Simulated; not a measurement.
# O13Li26, r2SCAN: a self-consistent calculation at fixed positions

Program: an electronic-structure code (development build), plane waves with its own PAW datasets. The cell is a slab in vacuum. It was generated, and needn't be a real material.

## Input

Lengths are in Å, energies in eV and positions fractional. Keys for the starting density, mixing and convergence are left out.

```yaml
crystal:
  lattice:
    - [3.284645, 0.0, 0.0]
    - [0.052301, 4.762808, 0.0]
    - [0.0, 0.0, 30.133531]
  atoms:
    - { symbol: O, position: [0.245031, 0.77935, 0.027087] }
    - { symbol: O, position: [0.668507, 0.256349, 0.08667] }
    - { symbol: O, position: [0.252576, 0.791736, 0.145134] }
    - { symbol: O, position: [0.65378, 0.332609, 0.196298] }
    - { symbol: O, position: [0.135771, 0.806091, 0.250883] }
    - { symbol: O, position: [0.666913, 0.349399, 0.307371] }
    - { symbol: O, position: [0.137338, 0.874509, 0.36672] }
    - { symbol: O, position: [0.615206, 0.391919, 0.427463] }
    - { symbol: O, position: [0.151321, 0.908636, 0.480953] }
    - { symbol: O, position: [0.619105, 0.445725, 0.534972] }
    - { symbol: O, position: [0.070735, 0.968712, 0.598439] }
    - { symbol: O, position: [0.556012, 0.514975, 0.650165] }
    - { symbol: O, position: [0.010277, 0.995687, 0.705497] }
    - { symbol: Li, position: [0.709658, 0.502, 0.02919] }
    - { symbol: Li, position: [0.191789, 0.997257, 0.081404] }
    - { symbol: Li, position: [0.697565, 0.573002, 0.137686] }
    - { symbol: Li, position: [0.186349, 0.066767, 0.19534] }
    - { symbol: Li, position: [0.648922, 0.585562, 0.253925] }
    - { symbol: Li, position: [0.112184, 0.117666, 0.309845] }
    - { symbol: Li, position: [0.624214, 0.617899, 0.367012] }
    - { symbol: Li, position: [0.088493, 0.138836, 0.42865] }
    - { symbol: Li, position: [0.590203, 0.660134, 0.488675] }
    - { symbol: Li, position: [0.158181, 0.180742, 0.535123] }
    - { symbol: Li, position: [0.511086, 0.684679, 0.596979] }
    - { symbol: Li, position: [0.088195, 0.215733, 0.647272] }
    - { symbol: Li, position: [0.507668, 0.74237, 0.709746] }
    - { symbol: Li, position: [0.772109, 0.005949, 0.032156] }
    - { symbol: Li, position: [0.183557, 0.527353, 0.085827] }
    - { symbol: Li, position: [0.755279, 0.071809, 0.139779] }
    - { symbol: Li, position: [0.216284, 0.588368, 0.198607] }
    - { symbol: Li, position: [0.645645, 0.116469, 0.253892] }
    - { symbol: Li, position: [0.154642, 0.606863, 0.310715] }
    - { symbol: Li, position: [0.632808, 0.1342, 0.363044] }
    - { symbol: Li, position: [0.146688, 0.653109, 0.431791] }
    - { symbol: Li, position: [0.641478, 0.143891, 0.47901] }
    - { symbol: Li, position: [0.077619, 0.652238, 0.53483] }
    - { symbol: Li, position: [0.57382, 0.185044, 0.599899] }
    - { symbol: Li, position: [0.056578, 0.714899, 0.650161] }
    - { symbol: Li, position: [0.559978, 0.214493, 0.706994] }
kpoints:
  mp_grid: { grid: [6, 4, 1], shift: [0.0, 0.0, 0.0] }
magnetization:
  spin_polarized: false
scf:
  occupations: { method: fermi_dirac }
  lower_state_search: "off"
hamiltonian:
  pseudopotentials: { kind: paw }
  xc: r2scan
basis:
  ecutwfc: 500
```

## Result

- Free energy: -12762.3479 eV per cell, -327.2397 eV per atom (its zero depends on the PAW datasets)
- Energy extrapolated to zero smearing: -12762.3479 eV per cell
- Valence electrons: 156
- k-points at the start of the run: 14
- Spin: not polarised

Electrons near each atom are the smooth valence density's integral over a sphere (radii in Å: O 0.95, Li 1.40). The spheres may overlap, only waves up to 11 Å⁻¹ are summed, and the values aren't ionic charges.

| Atom | Electrons |
|---|---|
| O 1 | 5.65 |
| O 2 | 5.70 |
| O 3 | 5.71 |
| O 4 | 5.69 |
| O 5 | 5.69 |
| O 6 | 5.73 |
| O 7 | 5.67 |
| O 8 | 5.68 |
| O 9 | 5.74 |
| O 10 | 5.74 |
| O 11 | 5.71 |
| O 12 | 5.72 |
| O 13 | 5.66 |
| Li 14 | 3.00 |
| Li 15 | 3.55 |
| Li 16 | 3.69 |
| Li 17 | 3.42 |
| Li 18 | 3.77 |
| Li 19 | 3.59 |
| Li 20 | 3.25 |
| Li 21 | 3.53 |
| Li 22 | 4.20 |
| Li 23 | 3.28 |
| Li 24 | 3.71 |
| Li 25 | 3.53 |
| Li 26 | 3.07 |
| Li 27 | 3.40 |
| Li 28 | 3.22 |
| Li 29 | 3.57 |
| Li 30 | 4.04 |
| Li 31 | 3.36 |
| Li 32 | 3.40 |
| Li 33 | 3.36 |
| Li 34 | 3.49 |
| Li 35 | 3.63 |
| Li 36 | 3.75 |
| Li 37 | 3.49 |
| Li 38 | 3.92 |
| Li 39 | 3.40 |

Long-wave Fourier components of the smooth valence density, as its integral over the cell times exp(-iG·r), in electrons:

| h k l | d, Å | Re | Im |
|---|---|---|---|
| 0 0 1 | 30.134 | -33.3 | -36.7 |
| 0 0 2 | 15.067 | 2.77 | -35.1 |
| 0 0 3 | 10.044 | 9.61 | -7.49 |
| 0 0 4 | 7.533 | -1.97 | 1.12 |
| 0 0 5 | 6.027 | -7.75 | -12.8 |
| 0 0 6 | 5.022 | 6.10 | -7.79 |
| 0 1 0 | 4.763 | 2.97 | 4.99 |
| 0 1 1 | 4.704 | 0.72 | 7.19 |
| 0 1 -1 | 4.704 | 1.74 | -1.86 |
| 0 1 2 | 4.541 | 0.00 | 1.45 |
| 0 1 -2 | 4.541 | -3.31 | 3.82 |
| 0 0 7 | 4.305 | 0.79 | -5.34 |
| 0 1 3 | 4.303 | 3.09 | -3.10 |
| 0 1 -3 | 4.303 | 4.15 | 9.38 |

This state isn't known to be the ground state.
